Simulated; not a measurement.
# SrAu5, r2SCAN0: a self-consistent calculation at fixed positions

Program: an electronic-structure code (development build), plane waves with its own PAW datasets. The cell is a known structure type with other elements put in, at an estimated volume, with no exact symmetry. It was generated, and needn't be a real material.

## Input

Lengths are in Å, energies in eV and positions fractional. Keys for the starting density, mixing and convergence are left out.

```yaml
crystal:
  lattice:
    - [2.7918848, 5.00751955, -0.13866825]
    - [-2.97536087, 5.11345041, -0.1725478]
    - [0.02779237, -0.14739694, 4.67367409]
  atoms:
    - { symbol: Sr, position: [0.984086, 0.009767, 0.979508] }
    - { symbol: Au, position: [0.40169, 0.309757, 0.030435] }
    - { symbol: Au, position: [0.600176, 0.716274, 0.938933] }
    - { symbol: Au, position: [0.535038, 0.49981, 0.494408] }
    - { symbol: Au, position: [0.472626, 0.022797, 0.564658] }
    - { symbol: Au, position: [0.015201, 0.482515, 0.517548] }
kpoints:
  mp_grid: { grid: [2, 2, 3], shift: [0, 0, 0] }
magnetization:
  spin_polarized: false
scf:
  occupations: { method: fermi_dirac, width: 0.0535 }
hamiltonian:
  pseudopotentials: { kind: paw }
  xc: r2scan0
basis:
  ecutwfc: 500
```

## Result

The hybrid ran on the mesh above. Its free energy and density were then corrected to a 4×4×4 mesh, by adding the change that an r2SCAN run showed between the two meshes.

- Free energy: -69358.4316 eV per cell, -11559.7386 eV per atom (its zero depends on the PAW datasets)
- Valence electrons: 105
- k-points at the start of the run: 8
- Spin: not polarised

Electrons near each atom are the smooth valence density's integral over a sphere (radii in Å: Sr 1.40, Au 1.40). The spheres may overlap, only waves up to 11 Å⁻¹ are summed, and the values aren't ionic charges.

| Atom | Electrons |
|---|---|
| Sr 1 | 7.96 |
| Au 2 | 17.95 |
| Au 3 | 18.07 |
| Au 4 | 17.98 |
| Au 5 | 18.07 |
| Au 6 | 17.85 |

Long-wave Fourier components of the smooth valence density, as the integral over the cell of the density times exp(-iG·r), in electrons:

| h k l | d, Å | Re | Im |
|---|---|---|---|
| 0 1 0 | 5.086 | -18.1 | -3.77 |
| 1 1 0 | 5.051 | -19.5 | -2.98 |
| 1 0 0 | 4.931 | -33.9 | 0.10 |
| 0 0 1 | 4.667 | -8.72 | 11.0 |
| 1 1 -1 | 3.538 | 2.70 | 13.0 |
| 0 1 -1 | 3.509 | 18.6 | -2.03 |
| 1 0 -1 | 3.426 | -0.22 | 5.11 |
| 0 1 1 | 3.372 | 5.88 | 7.37 |
| 1 0 1 | 3.353 | -6.62 | -3.74 |
| 1 1 1 | 3.326 | 16.1 | -2.75 |
| 1 2 0 | 2.954 | 16.0 | 1.21 |
| 1 -1 0 | 2.882 | 11.3 | -1.65 |
| 2 1 0 | 2.863 | 12.0 | 6.80 |
| 1 2 -1 | 2.566 | 31.6 | -7.51 |

This state isn't known to be the ground state.
